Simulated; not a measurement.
# BeTe, PBE: a self-consistent calculation at fixed positions

Program: an electronic-structure code (development build), plane waves with its own PAW datasets. The cell matches entry 9008838 of the Crystallography Open Database, at 0.977 times its volume per atom.

## Input

Lengths are in Å, energies in eV and positions fractional. Keys for the starting density, mixing and convergence are left out.

```yaml
crystal:
  lattice:
    - [0.0, 2.748825, 2.748825]
    - [2.748825, 0.0, 2.748825]
    - [2.748825, 2.748825, 0.0]
  atoms:
    - { symbol: Be, position: [0.0, 0.0, 0.0] }
    - { symbol: Te, position: [0.25, 0.25, 0.25] }
kpoints:
  mp_grid: { grid: [6, 6, 6], shift: [0.0, 0.0, 0.0] }
magnetization:
  spin_polarized: false
scf:
  occupations: { method: fermi_dirac }
  lower_state_search: "off"
hamiltonian:
  pseudopotentials: { kind: paw }
  xc: pbe
basis:
  ecutwfc: 420
```

## Result

- Free energy: -7073.3703 eV per cell, -3536.6852 eV per atom (its zero depends on the PAW datasets)
- Energy extrapolated to zero smearing: -7073.3703 eV per cell
- Valence electrons: 18
- k-points at the start of the run: 16
- Spin: not polarised

Electrons near each atom are the smooth valence density's integral over a sphere (radii in Å: Be 1.31, Te 1.40). The spheres may overlap, only waves up to 11 Å⁻¹ are summed, and the values aren't ionic charges.

| Atom | Electrons |
|---|---|
| Be 1 | 2.11 |
| Te 2 | 14.35 |

Long-wave Fourier components of the smooth valence density, as its integral over the cell times exp(-iG·r), in electrons:

| h k l | d, Å | Re | Im |
|---|---|---|---|
| 0 0 1 | 3.174 | 0.68 | -9.89 |
| 0 1 0 | 3.174 | 0.68 | -9.89 |
| 1 0 0 | 3.174 | 0.68 | -9.89 |
| 1 1 1 | 3.174 | 0.68 | 9.89 |
| 0 1 1 | 2.749 | -8.25 | 0.00 |
| 1 0 1 | 2.749 | -8.25 | 0.00 |
| 1 1 0 | 2.749 | -8.25 | 0.00 |
| 0 1 -1 | 1.944 | 5.76 | 0.00 |
| 1 0 -1 | 1.944 | 5.76 | 0.00 |
| 1 1 2 | 1.944 | 5.76 | 0.00 |
| 1 2 1 | 1.944 | 5.76 | 0.00 |
| 1 -1 0 | 1.944 | 5.76 | 0.00 |
| 2 1 1 | 1.944 | 5.76 | 0.00 |
| 1 1 -1 | 1.658 | -0.10 | -4.48 |

This state isn't known to be the ground state.
